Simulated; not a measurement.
# LaAg2Ge2, r2SCAN: a self-consistent calculation at fixed positions

Program: an electronic-structure code (development build), plane waves with its own PAW datasets. The cell is a known structure type with other elements put in, then strained and with its atoms displaced. It was generated, and needn't be a real material.

## Input

Lengths are in Å, energies in eV and positions fractional. Keys for the starting density, mixing and convergence are left out.

```yaml
crystal:
  lattice:
    - [0.001656, 4.485697, 0.01092]
    - [4.472431, 0.001656, -0.019251]
    - [2.262363, 2.229314, -5.897364]
  atoms:
    - { symbol: La, position: [0.008565, 0.005095, 0.001862] }
    - { symbol: Ag, position: [0.74508, 0.248117, 0.504958] }
    - { symbol: Ag, position: [0.252631, 0.753851, 0.497542] }
    - { symbol: Ge, position: [0.379312, 0.380623, 0.251003] }
    - { symbol: Ge, position: [0.620638, 0.624717, 0.753323] }
kpoints:
  mp_grid: { grid: [4, 4, 3], shift: [0.0, 0.0, 0.5] }
magnetization:
  spin_polarized: false
scf:
  occupations: { method: fermi_dirac }
  lower_state_search: "off"
hamiltonian:
  pseudopotentials: { kind: paw }
  xc: r2scan
basis:
  ecutwfc: 500
```

## Result

- Free energy: -30080.3697 eV per cell, -6016.0739 eV per atom (its zero depends on the PAW datasets)
- Energy extrapolated to zero smearing: -30080.3421 eV per cell
- Valence electrons: 77
- k-points at the start of the run: 26
- Spin: not polarised

Electrons near each atom are the smooth valence density's integral over a sphere (radii in Å: La 1.40, Ag 1.40, Ge 1.40). The spheres may overlap, only waves up to 11 Å⁻¹ are summed, and the values aren't ionic charges.

| Atom | Electrons |
|---|---|
| La 1 | 7.99 |
| Ag 2 | 18.14 |
| Ag 3 | 18.14 |
| Ge 4 | 12.90 |
| Ge 5 | 12.89 |

Long-wave Fourier components of the smooth valence density, as its integral over the cell times exp(-iG·r), in electrons:

| h k l | d, Å | Re | Im |
|---|---|---|---|
| 0 0 1 | 5.893 | -25.6 | 0.17 |
| 1 0 0 | 4.199 | -11.1 | -0.34 |
| 0 1 1 | 4.193 | -9.62 | 0.21 |
| 1 0 1 | 4.186 | -9.64 | -0.20 |
| 0 1 0 | 4.170 | -9.70 | 0.07 |
| 1 1 1 | 3.168 | -2.19 | -0.84 |
| 1 -1 0 | 3.166 | -2.16 | -0.11 |
| 0 1 2 | 2.964 | 16.7 | -0.80 |
| 1 0 -1 | 2.963 | 18.1 | 0.03 |
| 1 0 2 | 2.948 | 18.1 | -0.67 |
| 0 0 2 | 2.946 | 9.43 | 0.04 |
| 0 1 -1 | 2.939 | 15.9 | -0.12 |
| 1 -1 -1 | 2.800 | 27.7 | 0.48 |
| 1 1 2 | 2.794 | 26.8 | -0.70 |

This state isn't known to be the ground state.
